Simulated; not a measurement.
# Tl4Pb2Hf2S8, LDA: a self-consistent calculation at fixed positions

Program: an electronic-structure code (development build), plane waves with its own PAW datasets. The cell is a slab in vacuum. It was generated, and needn't be a real material.

## Input

Lengths are in Å, energies in eV and positions fractional. Keys for the starting density, mixing and convergence are left out.

```yaml
crystal:
  lattice:
    - [9.427796, 0.0, 0.0]
    - [2.888323, 8.356844, 0.0]
    - [0.0, 0.0, 22.05193154]
  atoms:
    - { symbol: Tl, position: [0.409288, 0.06064, 0.50957158] }
    - { symbol: Tl, position: [0.705792, 0.745816, 0.61454624] }
    - { symbol: Tl, position: [0.061592, 0.399955, 0.56522028] }
    - { symbol: Tl, position: [0.779421, 0.7202, 0.45074329] }
    - { symbol: Pb, position: [0.407645, 0.549304, 0.49959617] }
    - { symbol: Pb, position: [0.044037, 0.9014, 0.56658702] }
    - { symbol: Hf, position: [0.135697, 0.880824, 0.38545376] }
    - { symbol: Hf, position: [0.771523, 0.210955, 0.44886192] }
    - { symbol: S, position: [0.042698, 0.119574, 0.46689856] }
    - { symbol: S, position: [0.723743, 0.045011, 0.54042937] }
    - { symbol: S, position: [0.395198, 0.358484, 0.60716728] }
    - { symbol: S, position: [0.72992, 0.416207, 0.535988] }
    - { symbol: S, position: [0.385038, 0.804305, 0.41041889] }
    - { symbol: S, position: [0.07812, 0.68529, 0.45852462] }
    - { symbol: S, position: [0.487697, 0.28367, 0.41993142] }
    - { symbol: S, position: [0.355185, 0.787273, 0.60582095] }
kpoints:
  mp_grid: { grid: [2, 2, 1], shift: [0.0, 0.0, 0.0] }
magnetization:
  spin_polarized: false
scf:
  occupations: { method: fermi_dirac }
  lower_state_search: "off"
hamiltonian:
  pseudopotentials: { kind: paw }
  xc: lda
efield:
  axis: 3
  dipole_correction: true
  amplitude: -0.258
basis:
  ecutwfc: 420
```

## Result

- Free energy: -105700.8199 eV per cell, -6606.3012 eV per atom (its zero depends on the PAW datasets)
- Energy extrapolated to zero smearing: -105700.6658 eV per cell
- Valence electrons: 180
- k-points at the start of the run: 4
- Spin: not polarised

Electrons near each atom are the smooth valence density's integral over a sphere (radii in Å: Tl 1.40, Pb 1.40, Hf 1.40, S 1.32). The spheres may overlap, only waves up to 11 Å⁻¹ are summed, and the values aren't ionic charges.

| Atom | Electrons |
|---|---|
| Tl 1 | 11.14 |
| Tl 2 | 11.11 |
| Tl 3 | 11.12 |
| Tl 4 | 11.18 |
| Pb 5 | 11.86 |
| Pb 6 | 11.82 |
| Hf 7 | 23.93 |
| Hf 8 | 23.83 |
| S 9 | 5.29 |
| S 10 | 5.15 |
| S 11 | 4.95 |
| S 12 | 5.13 |
| S 13 | 5.29 |
| S 14 | 5.22 |
| S 15 | 5.15 |
| S 16 | 5.01 |

Long-wave Fourier components of the smooth valence density, as its integral over the cell times exp(-iG·r), in electrons:

| h k l | d, Å | Re | Im |
|---|---|---|---|
| 0 0 1 | 22.052 | -159 | -7.43 |
| 0 0 2 | 11.026 | 106 | 13.1 |
| 1 0 0 | 8.911 | 11.3 | 2.27 |
| 0 1 0 | 8.357 | 21.5 | 13.8 |
| 1 0 1 | 8.262 | -14.4 | -13.3 |
| 1 0 -1 | 8.262 | -3.35 | 3.16 |
| 0 1 1 | 7.814 | -16.8 | -20.7 |
| 0 1 -1 | 7.814 | -17.4 | 6.58 |
| 1 1 0 | 7.425 | 39.3 | 2.75 |
| 0 0 3 | 7.351 | -43.4 | -15.5 |
| 1 1 1 | 7.037 | -33.7 | -29.3 |
| 1 1 -1 | 7.037 | -34.1 | 22.3 |
| 1 0 2 | 6.930 | 6.92 | 22.1 |
| 1 0 -2 | 6.930 | -1.99 | 0.86 |

This state isn't known to be the ground state.
